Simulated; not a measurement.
# Tb2S4Rb2, PBE +U: a self-consistent calculation at fixed positions

Program: an electronic-structure code (development build), plane waves with its own PAW datasets. The cell matches entry 4030797 of the Crystallography Open Database, at 0.978 times its volume per atom.

## Input

Lengths are in Å, energies in eV and positions fractional. Keys for the starting density, mixing and convergence are left out.

```yaml
crystal:
  lattice:
    - [2.02488572, 1.1690638, 7.56817912]
    - [-2.02488572, 1.1690638, 7.56817912]
    - [0.0, -4.67627505, 15.13635824]
  atoms:
    - { symbol: Tb, position: [0.5, 0.5, 0.25], spin: 6.0 }
    - { symbol: Tb, position: [0.5, 0.5, 0.75], spin: -6.0 }
    - { symbol: S, position: [0.2315, 0.2315, 0.11575] }
    - { symbol: S, position: [0.2315, 0.2315, 0.61575] }
    - { symbol: S, position: [0.7685, 0.7685, 0.38425] }
    - { symbol: S, position: [0.7685, 0.7685, 0.88425] }
    - { symbol: Rb, position: [0.0, 0.0, 0.0] }
    - { symbol: Rb, position: [0.0, 0.0, 0.5] }
kpoints:
  mp_grid: { grid: [5, 5, 3], shift: [0.5, 0.5, 0.5] }
magnetization:
  spin_polarized: true
scf:
  occupations: { method: fermi_dirac }
hamiltonian:
  pseudopotentials: { kind: paw }
  xc: pbe
  hubbard:
    projectors: all-electron-ortho-atomic
    sites: [{ species: Tb, l: f, u_eff: 7.14 }]
basis:
  ecutwfc: 420
```

## Result

- Free energy: -30044.4120 eV per cell, -3755.5515 eV per atom (its zero depends on the PAW datasets)
- Energy extrapolated to zero smearing: -30044.4120 eV per cell
- Valence electrons: 80
- k-points at the start of the run: 24
- Spin: collinear
- Total spin moment of the cell: about 0.0 μB

Electrons near each atom are the smooth valence density's integral over a sphere (radii in Å: Tb 1.40, S 1.32, Rb 1.40). The spheres may overlap, only waves up to 11 Å⁻¹ are summed, and the values aren't ionic charges. The spin moments are the program's own, from other spheres that don't overlap.

| Atom | Electrons | Spin moment, μB |
|---|---|---|
| Tb 1 | 16.66 | 5.99 |
| Tb 2 | 16.66 | -5.99 |
| S 3 | 5.41 | -0.01 |
| S 4 | 5.41 | 0.01 |
| S 5 | 5.41 | -0.01 |
| S 6 | 5.41 | 0.01 |
| Rb 7 | 7.49 | 0.00 |
| Rb 8 | 7.49 | 0.00 |

Long-wave Fourier components of the smooth valence density, as its integral over the cell times exp(-iG·r), in electrons:

| h k l | d, Å | Re | Im |
|---|---|---|---|
| 1 1 2 | 7.568 | -26.2 | 0.00 |
| 2 2 4 | 3.784 | 25.8 | 0.00 |
| 1 0 0 | 3.466 | -13.8 | 0.00 |
| 0 1 0 | 3.466 | -13.8 | 0.00 |
| 0 0 2 | 3.466 | -13.8 | 0.00 |
| 1 0 2 | 3.351 | 21.8 | 0.00 |
| 0 1 2 | 3.351 | 21.8 | 0.00 |
| 1 1 0 | 3.351 | 21.8 | 0.00 |
| 2 1 2 | 2.984 | 40.7 | 0.00 |
| 1 2 2 | 2.984 | 40.7 | 0.00 |
| 1 1 4 | 2.984 | 40.7 | 0.00 |
| 2 1 4 | 2.776 | -8.97 | 0.00 |
| 1 2 4 | 2.776 | -8.97 | 0.00 |
| 2 2 2 | 2.776 | -8.98 | 0.00 |

This state isn't known to be the ground state. An open f shell has many self-consistent states, and a run often ends in a higher one.
